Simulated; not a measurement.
# RhEr, PBE: a self-consistent calculation at fixed positions

Program: an electronic-structure code (development build), plane waves with its own PAW datasets. The cell is a known structure type with other elements put in, then strained and with its atoms displaced. It was generated, and needn't be a real material.

## Input

Lengths are in Å, energies in eV and positions fractional. Keys for the starting density, mixing and convergence are left out.

```yaml
crystal:
  lattice:
    - [3.496434, 0.039454, 0.041785]
    - [0.039454, 3.396904, -0.027279]
    - [0.041785, -0.027279, 3.433132]
  atoms:
    - { symbol: Rh, position: [0.973628, 0.892755, 0.950027] }
    - { symbol: Er, position: [0.550364, 0.475872, 0.398782] }
kpoints:
  mp_grid: { grid: [5, 5, 5], shift: [0.0, 0.0, 0.0] }
magnetization:
  spin_polarized: false
scf:
  occupations: { method: fermi_dirac }
  lower_state_search: "off"
hamiltonian:
  pseudopotentials: { kind: paw }
  xc: pbe
basis:
  ecutwfc: 420
```

## Result

- Free energy: -18489.8888 eV per cell, -9244.9444 eV per atom (its zero depends on the PAW datasets)
- Energy extrapolated to zero smearing: -18489.6015 eV per cell
- Valence electrons: 39
- k-points at the start of the run: 63
- Spin: not polarised

Electrons near each atom are the smooth valence density's integral over a sphere (radii in Å: Rh 1.40, Er 1.40). The spheres may overlap, only waves up to 11 Å⁻¹ are summed, and the values aren't ionic charges.

| Atom | Electrons |
|---|---|
| Rh 1 | 16.24 |
| Er 2 | 20.17 |

Long-wave Fourier components of the smooth valence density, as the integral over the cell of the density times exp(-iG·r), in electrons:

| h k l | d, Å | Re | Im |
|---|---|---|---|
| 1 0 0 | 3.495 | -3.22 | 6.97 |
| 0 0 1 | 3.432 | -1.33 | -5.70 |
| 0 1 0 | 3.396 | -6.26 | 5.04 |
| 1 0 1 | 2.479 | 19.9 | 8.07 |
| 1 1 0 | 2.464 | 18.2 | 4.53 |
| 0 1 -1 | 2.434 | 19.1 | -2.69 |
| 1 0 -1 | 2.419 | 15.7 | -11.3 |
| 1 -1 0 | 2.408 | 18.5 | -9.73 |
| 0 1 1 | 2.394 | 13.3 | 15.8 |
| 1 1 1 | 2.007 | -6.46 | 1.43 |
| 1 -1 1 | 1.998 | -3.59 | -2.99 |
| 1 1 -1 | 1.997 | -1.42 | 10.7 |
| 1 -1 -1 | 1.945 | -0.14 | 4.20 |
| 2 0 0 | 1.748 | 11.9 | -3.33 |

This state isn't known to be the ground state. Spin polarisation was switched off, and a magnetic state may lie much lower.
